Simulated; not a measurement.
# Al11Mn4, PBE: a self-consistent calculation at fixed positions

Program: an electronic-structure code (development build), plane waves with its own PAW datasets. The cell matches entry 2106101 of the Crystallography Open Database, at 1.022 times its volume per atom.

## Input

Lengths are in Å, energies in eV and positions fractional. Keys for the starting density, mixing and convergence are left out.

```yaml
crystal:
  lattice:
    - [5.132894, 0.0, 0.0]
    - [-2.327211, 8.637003, 0.0]
    - [-0.924697, -0.189368, 5.000255]
  atoms:
    - { symbol: Al, position: [0.7196, 0.3702, 0.1802] }
    - { symbol: Al, position: [0.2804, 0.6298, 0.8198] }
    - { symbol: Al, position: [0.0, 0.0, 0.0] }
    - { symbol: Al, position: [0.8932, 0.1242, 0.4833] }
    - { symbol: Al, position: [0.1068, 0.8758, 0.5167] }
    - { symbol: Mn, position: [0.85543, 0.39943, 0.69743] }
    - { symbol: Mn, position: [0.14457, 0.60057, 0.30257] }
    - { symbol: Al, position: [0.1705, 0.3214, 0.0547] }
    - { symbol: Al, position: [0.8295, 0.6786, 0.9453] }
    - { symbol: Al, position: [0.5327, 0.1255, 0.8439] }
    - { symbol: Al, position: [0.4673, 0.8745, 0.1561] }
    - { symbol: Mn, position: [0.38915, 0.13307, 0.33365] }
    - { symbol: Mn, position: [0.61085, 0.86693, 0.66635] }
    - { symbol: Al, position: [0.3316, 0.3717, 0.5738] }
    - { symbol: Al, position: [0.6684, 0.6283, 0.4262] }
kpoints:
  mp_grid: { grid: [4, 2, 4], shift: [0.5, 0.5, 0.5] }
magnetization:
  spin_polarized: false
scf:
  occupations: { method: methfessel_paxton, width: 0.2757 }
  lower_state_search: "off"
hamiltonian:
  pseudopotentials: { kind: paw }
  xc: pbe
basis:
  ecutwfc: 420
```

## Result

- Free energy: -21511.4725 eV per cell, -1434.0982 eV per atom (its zero depends on the PAW datasets)
- Energy extrapolated to zero smearing: -21511.4774 eV per cell
- Valence electrons: 93
- k-points at the start of the run: 16
- Spin: not polarised

Electrons near each atom are the smooth valence density's integral over a sphere (radii in Å: Al 1.40, Mn 1.40). The spheres may overlap, only waves up to 11 Å⁻¹ are summed, and the values aren't ionic charges.

| Atom | Electrons |
|---|---|
| Al 1 | 2.34 |
| Al 2 | 2.34 |
| Al 3 | 2.33 |
| Al 4 | 2.22 |
| Al 5 | 2.22 |
| Mn 6 | 14.67 |
| Mn 7 | 14.67 |
| Al 8 | 2.34 |
| Al 9 | 2.34 |
| Al 10 | 2.22 |
| Al 11 | 2.22 |
| Mn 12 | 14.84 |
| Mn 13 | 14.84 |
| Al 14 | 2.35 |
| Al 15 | 2.35 |

Long-wave Fourier components of the smooth valence density, as the integral over the cell of the density times exp(-iG·r), in electrons:

| h k l | d, Å | Re | Im |
|---|---|---|---|
| 0 1 0 | 8.631 | -3.40 | 0.00 |
| 0 0 1 | 5.000 | -19.8 | 0.00 |
| 1 0 0 | 4.870 | -3.65 | 0.00 |
| 1 -1 0 | 4.817 | -23.4 | 0.00 |
| 0 1 -1 | 4.399 | 0.94 | 0.00 |
| 0 2 0 | 4.315 | 4.35 | 0.00 |
| 0 1 1 | 4.257 | -3.97 | 0.00 |
| 1 0 -1 | 3.865 | 33.7 | 0.00 |
| 1 1 0 | 3.833 | -23.3 | 0.00 |
| 1 -1 -1 | 3.789 | 20.9 | 0.00 |
| 1 -2 0 | 3.756 | 36.6 | 0.00 |
| 0 2 -1 | 3.330 | 35.9 | 0.00 |
| 1 1 -1 | 3.313 | -11.6 | 0.00 |
| 1 -1 1 | 3.219 | -7.24 | 0.00 |

This state isn't known to be the ground state. Spin polarisation was switched off, and a magnetic state may lie much lower.
